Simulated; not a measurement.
# O8C4H4, r2SCAN: a self-consistent calculation at fixed positions

Program: an electronic-structure code (development build), plane waves with its own PAW datasets. The cell is strained, with displaced atoms. It was generated, and needn't be a real material.

## Input

Lengths are in Å, energies in eV and positions fractional. Keys for the starting density, mixing and convergence are left out.

```yaml
crystal:
  lattice:
    - [5.317927, -0.000555, -0.035598]
    - [-0.000619, 5.930161, 0.018493]
    - [-2.412708, 0.015333, 4.974746]
  atoms:
    - { symbol: O, position: [0.315997, 0.614329, 0.161218] }
    - { symbol: O, position: [0.681781, 0.104643, 0.321697] }
    - { symbol: O, position: [0.690576, 0.39606, 0.825573] }
    - { symbol: O, position: [0.323518, 0.877178, 0.672866] }
    - { symbol: O, position: [0.187043, 0.392394, 0.794473] }
    - { symbol: O, position: [0.816619, 0.892124, 0.691274] }
    - { symbol: O, position: [0.845151, 0.599876, 0.211638] }
    - { symbol: O, position: [0.158548, 0.11411, 0.29713] }
    - { symbol: C, position: [0.368136, 0.50823, 0.015215] }
    - { symbol: C, position: [0.653743, 0.997799, 0.510563] }
    - { symbol: C, position: [0.645896, 0.490716, 0.001587] }
    - { symbol: C, position: [0.368098, 0.998316, 0.505447] }
    - { symbol: H, position: [0.004259, 0.39339, 0.807935] }
    - { symbol: H, position: [0.976813, 0.898965, 0.680432] }
    - { symbol: H, position: [0.013442, 0.593523, 0.196883] }
    - { symbol: H, position: [0.003014, 0.08884, 0.323148] }
kpoints:
  mp_grid: { grid: [4, 3, 4], shift: [0.5, 0.5, 0.5] }
magnetization:
  spin_polarized: false
scf:
  occupations: { method: fermi_dirac }
  lower_state_search: "off"
hamiltonian:
  pseudopotentials: { kind: paw }
  xc: r2scan
basis:
  ecutwfc: 500
```

## Result

- Free energy: -5613.1186 eV per cell, -350.8199 eV per atom (its zero depends on the PAW datasets)
- Energy extrapolated to zero smearing: -5613.1186 eV per cell
- Valence electrons: 68
- k-points at the start of the run: 24
- Spin: not polarised

Electrons near each atom are the smooth valence density's integral over a sphere (radii in Å: O 0.95, C 1.06, H 0.66). The spheres may overlap, only waves up to 11 Å⁻¹ are summed, and the values aren't ionic charges.

| Atom | Electrons |
|---|---|
| O 1 | 6.12 |
| O 2 | 5.91 |
| O 3 | 5.97 |
| O 4 | 5.90 |
| O 5 | 6.00 |
| O 6 | 6.38 |
| O 7 | 6.08 |
| O 8 | 6.05 |
| C 9 | 5.74 |
| C 10 | 5.96 |
| C 11 | 5.38 |
| C 12 | 5.15 |
| H 13 | 0.96 |
| H 14 | 1.30 |
| H 15 | 1.15 |
| H 16 | 1.22 |

Long-wave Fourier components of the smooth valence density, as its integral over the cell times exp(-iG·r), in electrons:

| h k l | d, Å | Re | Im |
|---|---|---|---|
| 0 1 0 | 5.930 | -0.51 | 0.37 |
| 0 0 1 | 4.958 | -0.43 | -0.12 |
| 1 0 0 | 4.769 | -3.41 | 0.44 |
| 1 0 -1 | 4.602 | -0.43 | 0.65 |
| 0 1 1 | 3.816 | -23.1 | -0.43 |
| 0 1 -1 | 3.792 | -22.1 | -0.30 |
| 1 1 0 | 3.721 | 0.51 | 0.36 |
| 1 -1 0 | 3.712 | -1.23 | 1.58 |
| 1 -1 -1 | 3.641 | 6.46 | -0.91 |
| 1 1 -1 | 3.630 | 7.56 | -0.08 |
| 0 2 0 | 2.965 | 15.7 | 0.24 |
| 1 0 1 | 2.862 | -0.47 | -2.30 |
| 1 0 -2 | 2.754 | -4.15 | -1.16 |
| 2 0 -1 | 2.657 | 0.40 | 2.56 |

This state isn't known to be the ground state.
